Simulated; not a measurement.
# MnSe2H2, HSE06: a self-consistent calculation at fixed positions

Program: an electronic-structure code (development build), plane waves with its own PAW datasets. The cell is a known structure type with other elements put in, at an estimated volume. It was generated, and needn't be a real material.

## Input

Lengths are in Å, energies in eV and positions fractional. Keys for the starting density, mixing and convergence are left out.

```yaml
crystal:
  lattice:
    - [2.027444, 3.511633, 0.0]
    - [-2.027444, 3.511633, 0.0]
    - [0.0, 0.0, 5.589508]
  atoms:
    - { symbol: Mn, position: [0.0, 0.0, 0.0] }
    - { symbol: Se, position: [0.3333, 0.3334, 0.226] }
    - { symbol: Se, position: [0.6667, 0.6666, 0.774] }
    - { symbol: H, position: [0.3333, 0.3334, 0.446] }
    - { symbol: H, position: [0.6667, 0.6666, 0.554] }
kpoints:
  mp_grid: { grid: [3, 3, 2], shift: [0, 0, 0] }
magnetization:
  spin_polarized: false
scf:
  occupations: { method: fermi_dirac }
hamiltonian:
  pseudopotentials: { kind: paw }
  xc: hse06
basis:
  ecutwfc: 420
```

## Result

The hybrid ran on the mesh above. Its free energy and density were then corrected to a 5×5×3 mesh, by adding the change that a PBE run showed between the two meshes.

- Free energy: -14866.8499 eV per cell, -2973.3700 eV per atom (its zero depends on the PAW datasets)
- Valence electrons: 49
- k-points at the start of the run: 8
- Spin: not polarised

Electrons near each atom are the smooth valence density's integral over a sphere (radii in Å: Mn 1.40, Se 1.40, H 0.66). The spheres may overlap, only waves up to 11 Å⁻¹ are summed, and the values aren't ionic charges.

| Atom | Electrons |
|---|---|
| Mn 1 | 14.10 |
| Se 2 | 15.44 |
| Se 3 | 15.44 |
| H 4 | 0.98 |
| H 5 | 0.98 |

Long-wave Fourier components of the smooth valence density, as its integral over the cell times exp(-iG·r), in electrons:

| h k l | d, Å | Re | Im |
|---|---|---|---|
| 0 0 1 | 5.590 | 15.9 | 0.00 |
| 0 1 0 | 3.512 | -1.28 | 0.00 |
| 1 0 0 | 3.512 | -1.27 | 0.00 |
| 1 1 0 | 3.512 | -1.27 | 0.00 |
| 0 1 1 | 2.974 | -9.68 | 0.00 |
| 0 1 -1 | 2.974 | 28.2 | 0.00 |
| 1 0 1 | 2.974 | -9.66 | 0.00 |
| 1 0 -1 | 2.974 | 28.1 | 0.00 |
| 1 1 1 | 2.974 | 28.1 | 0.00 |
| 1 1 -1 | 2.974 | -9.66 | 0.00 |
| 0 0 2 | 2.795 | -9.25 | 0.00 |
| 0 1 2 | 2.187 | 12.1 | 0.00 |
| 0 1 -2 | 2.187 | 19.8 | 0.00 |
| 1 0 2 | 2.187 | 12.1 | 0.00 |

A later search on this cell and these settings reached a state 13 meV per atom lower, so the state above isn't the ground state.
